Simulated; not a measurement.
# Pt3Y, PBE: a self-consistent calculation at fixed positions

Program: an electronic-structure code (development build), plane waves with its own PAW datasets. The cell matches entry 1537937 of the Crystallography Open Database, at 1.026 times its volume per atom.

## Input

Lengths are in Å, energies in eV and positions fractional. Keys for the starting density, mixing and convergence are left out.

```yaml
crystal:
  lattice:
    - [4.103935, 0.0, 0.0]
    - [0.0, 4.103935, 0.0]
    - [0.0, 0.0, 4.103935]
  atoms:
    - { symbol: Pt, position: [0.0, 0.5, 0.5] }
    - { symbol: Pt, position: [0.5, 0.0, 0.5] }
    - { symbol: Pt, position: [0.5, 0.5, 0.0] }
    - { symbol: "Y", position: [0.0, 0.0, 0.0] }
kpoints:
  mp_grid: { grid: [5, 5, 5], shift: [0.0, 0.0, 0.0] }
magnetization:
  spin_polarized: false
scf:
  occupations: { method: fermi_dirac }
  lower_state_search: "off"
hamiltonian:
  pseudopotentials: { kind: paw }
  xc: pbe
basis:
  ecutwfc: 420
```

## Result

- Free energy: -41421.7596 eV per cell, -10355.4399 eV per atom (its zero depends on the PAW datasets)
- Energy extrapolated to zero smearing: -41421.7329 eV per cell
- Valence electrons: 65
- k-points at the start of the run: 10
- Spin: not polarised

Electrons near each atom are the smooth valence density's integral over a sphere (radii in Å: Pt 1.40, Y 1.40). The spheres may overlap, only waves up to 11 Å⁻¹ are summed, and the values aren't ionic charges.

| Atom | Electrons |
|---|---|
| Pt 1 | 17.00 |
| Pt 2 | 17.00 |
| Pt 3 | 17.00 |
| Y 4 | 9.15 |

Long-wave Fourier components of the smooth valence density, as its integral over the cell times exp(-iG·r), in electrons:

| h k l | d, Å | Re | Im |
|---|---|---|---|
| 0 0 1 | 4.104 | -6.47 | 0.00 |
| 0 1 0 | 4.104 | -6.47 | 0.00 |
| 1 0 0 | 4.104 | -6.47 | 0.00 |
| 0 1 1 | 2.902 | -5.47 | 0.00 |
| 0 1 -1 | 2.902 | -5.47 | 0.00 |
| 1 0 1 | 2.902 | -5.47 | 0.00 |
| 1 0 -1 | 2.902 | -5.47 | 0.00 |
| 1 1 0 | 2.902 | -5.47 | 0.00 |
| 1 -1 0 | 2.902 | -5.47 | 0.00 |
| 1 1 1 | 2.369 | 28.6 | 0.00 |
| 1 1 -1 | 2.369 | 28.6 | 0.00 |
| 1 -1 1 | 2.369 | 28.6 | 0.00 |
| 1 -1 -1 | 2.369 | 28.6 | 0.00 |
| 0 0 2 | 2.052 | 22.9 | 0.00 |

This state isn't known to be the ground state.
